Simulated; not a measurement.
# F5CdSn, a composed functional: a self-consistent calculation at fixed positions

Program: an electronic-structure code (development build), plane waves with its own PAW datasets. The cell is a crystal's, with a point defect. It was generated, and needn't be a real material.

## Input

Lengths are in Å, energies in eV and positions fractional. Keys for the starting density, mixing and convergence are left out.

```yaml
crystal:
  lattice:
    - [5.589494, -0.008682, 0.02975]
    - [-2.802266, 4.734151, 0.00084]
    - [0.031734, -3.136905, 5.007745]
  atoms:
    - { symbol: F, position: [0.410411, 0.230339, 0.248967] }
    - { symbol: F, position: [0.02105, 0.440495, 0.242748] }
    - { symbol: F, position: [0.563257, 0.760926, 0.767232] }
    - { symbol: F, position: [0.979821, 0.567074, 0.754311] }
    - { symbol: F, position: [0.202642, 0.19327, 0.760073] }
    - { symbol: Cd, position: [0.483205, 0.974842, 0.477322] }
    - { symbol: Sn, position: [0.96444, 0.993048, 0.999784] }
kpoints:
  mp_grid: { grid: [4, 5, 4], shift: [0.0, 0.0, 0.5] }
magnetization:
  spin_polarized: false
scf:
  occupations: { method: methfessel_paxton, width: 0.1536 }
  lower_state_search: "off"
hamiltonian:
  pseudopotentials: { kind: paw }
  xc: { exchange: { rpw86: 0.66, rpbe: 0.34 }, correlation: vwn5 }
basis:
  ecutwfc: 420
```

## Result

- Free energy: -18576.5243 eV per cell, -2653.7892 eV per atom (its zero depends on the PAW datasets)
- Energy extrapolated to zero smearing: -18576.5244 eV per cell
- Valence electrons: 69
- k-points at the start of the run: 40
- Spin: not polarised

Electrons near each atom are the smooth valence density's integral over a sphere (radii in Å: F 0.96, Cd 1.40, Sn 1.40). The spheres may overlap, only waves up to 11 Å⁻¹ are summed, and the values aren't ionic charges.

| Atom | Electrons |
|---|---|
| F 1 | 6.62 |
| F 2 | 6.68 |
| F 3 | 6.67 |
| F 4 | 6.63 |
| F 5 | 6.64 |
| Cd 6 | 18.24 |
| Sn 7 | 12.12 |

Long-wave Fourier components of the smooth valence density, as its integral over the cell times exp(-iG·r), in electrons:

| h k l | d, Å | Re | Im |
|---|---|---|---|
| 0 0 1 | 5.018 | -4.17 | 4.15 |
| 1 0 0 | 4.594 | -2.83 | -6.58 |
| 1 -1 0 | 4.582 | -5.95 | 2.30 |
| 0 1 -1 | 4.504 | 5.51 | -1.52 |
| 1 -1 1 | 4.069 | 20.4 | 9.45 |
| 1 0 -1 | 4.027 | 26.2 | -0.01 |
| 0 1 0 | 4.017 | 16.9 | -2.68 |
| 1 0 1 | 2.981 | 19.4 | 6.15 |
| 1 -1 -1 | 2.958 | 25.3 | -5.62 |
| 0 1 -2 | 2.936 | 29.0 | 3.17 |
| 2 -1 0 | 2.795 | 4.73 | -2.75 |
| 1 -2 1 | 2.750 | 10.9 | 2.03 |
| 1 1 -1 | 2.743 | 9.77 | 5.96 |
| 1 -1 2 | 2.560 | -5.53 | -0.03 |

This state isn't known to be the ground state.
